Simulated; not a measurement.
# Zn8Sn7, a composed functional: a self-consistent calculation at fixed positions

Program: an electronic-structure code (development build), plane waves with its own PAW datasets. The cell is a known structure type with other elements put in, then strained and with its atoms displaced. It was generated, and needn't be a real material.

## Input

Lengths are in Å, energies in eV and positions fractional. Keys for the starting density, mixing and convergence are left out.

```yaml
crystal:
  lattice:
    - [6.773296, -0.029063, 0.018171]
    - [0.006407, 6.680861, 0.076286]
    - [0.053489, 0.11084, 6.722216]
  atoms:
    - { symbol: Zn, position: [0.36011, 0.115592, 0.71419] }
    - { symbol: Zn, position: [0.769234, 0.374871, 0.092102] }
    - { symbol: Zn, position: [0.128452, 0.737799, 0.380783] }
    - { symbol: Zn, position: [0.608734, 0.865909, 0.243299] }
    - { symbol: Zn, position: [0.225924, 0.628841, 0.87819] }
    - { symbol: Zn, position: [0.866753, 0.240346, 0.644767] }
    - { symbol: Zn, position: [0.21505, 0.240404, 0.236307] }
    - { symbol: Zn, position: [0.733491, 0.746118, 0.736089] }
    - { symbol: Sn, position: [0.021777, 0.996135, 0.007677] }
    - { symbol: Sn, position: [0.250513, 0.4292, 0.567338] }
    - { symbol: Sn, position: [0.539266, 0.202474, 0.400763] }
    - { symbol: Sn, position: [0.393183, 0.554095, 0.237787] }
    - { symbol: Sn, position: [0.764931, 0.583465, 0.439845] }
    - { symbol: Sn, position: [0.437662, 0.767152, 0.555488] }
    - { symbol: Sn, position: [0.609124, 0.421368, 0.770563] }
kpoints:
  mp_grid: { grid: [3, 3, 3], shift: [0.0, 0.5, 0.5] }
magnetization:
  spin_polarized: false
scf:
  occupations: { method: fermi_dirac }
  lower_state_search: "off"
hamiltonian:
  pseudopotentials: { kind: paw }
  xc:
    exchange: { pbe: { weight: 1.0, kappa: 1.05, mu: 0.2569 } }
    correlation: pbe
basis:
  ecutwfc: 420
```

## Result

- Free energy: -69111.7272 eV per cell, -4607.4485 eV per atom (its zero depends on the PAW datasets)
- Energy extrapolated to zero smearing: -69111.6114 eV per cell
- Valence electrons: 194
- k-points at the start of the run: 14
- Spin: not polarised

Electrons near each atom are the smooth valence density's integral over a sphere (radii in Å: Zn 1.40, Sn 1.40). The spheres may overlap, only waves up to 11 Å⁻¹ are summed, and the values aren't ionic charges.

| Atom | Electrons |
|---|---|
| Zn 1 | 11.49 |
| Zn 2 | 11.26 |
| Zn 3 | 11.59 |
| Zn 4 | 11.51 |
| Zn 5 | 11.25 |
| Zn 6 | 11.37 |
| Zn 7 | 11.51 |
| Zn 8 | 11.73 |
| Sn 9 | 12.18 |
| Sn 10 | 12.93 |
| Sn 11 | 12.69 |
| Sn 12 | 12.89 |
| Sn 13 | 12.78 |
| Sn 14 | 12.98 |
| Sn 15 | 12.84 |

Long-wave Fourier components of the smooth valence density, as its integral over the cell times exp(-iG·r), in electrons:

| h k l | d, Å | Re | Im |
|---|---|---|---|
| 1 0 0 | 6.773 | -25.4 | -4.33 |
| 0 0 1 | 6.720 | -29.0 | -0.59 |
| 0 1 0 | 6.679 | -26.4 | 1.00 |
| 0 1 1 | 4.805 | 13.6 | -6.51 |
| 1 0 1 | 4.796 | 13.9 | 3.97 |
| 1 -1 0 | 4.764 | 7.85 | 0.31 |
| 1 1 0 | 4.747 | 10.7 | -4.34 |
| 1 0 -1 | 4.745 | 27.0 | 1.47 |
| 0 1 -1 | 4.672 | 7.93 | -2.53 |
| 1 1 1 | 3.928 | 26.6 | 0.65 |
| 1 -1 -1 | 3.910 | 3.39 | -0.26 |
| 1 -1 1 | 3.864 | 14.4 | -2.38 |
| 1 1 -1 | 3.828 | 14.2 | -6.82 |
| 2 0 0 | 3.386 | -26.5 | -4.88 |

This state isn't known to be the ground state.
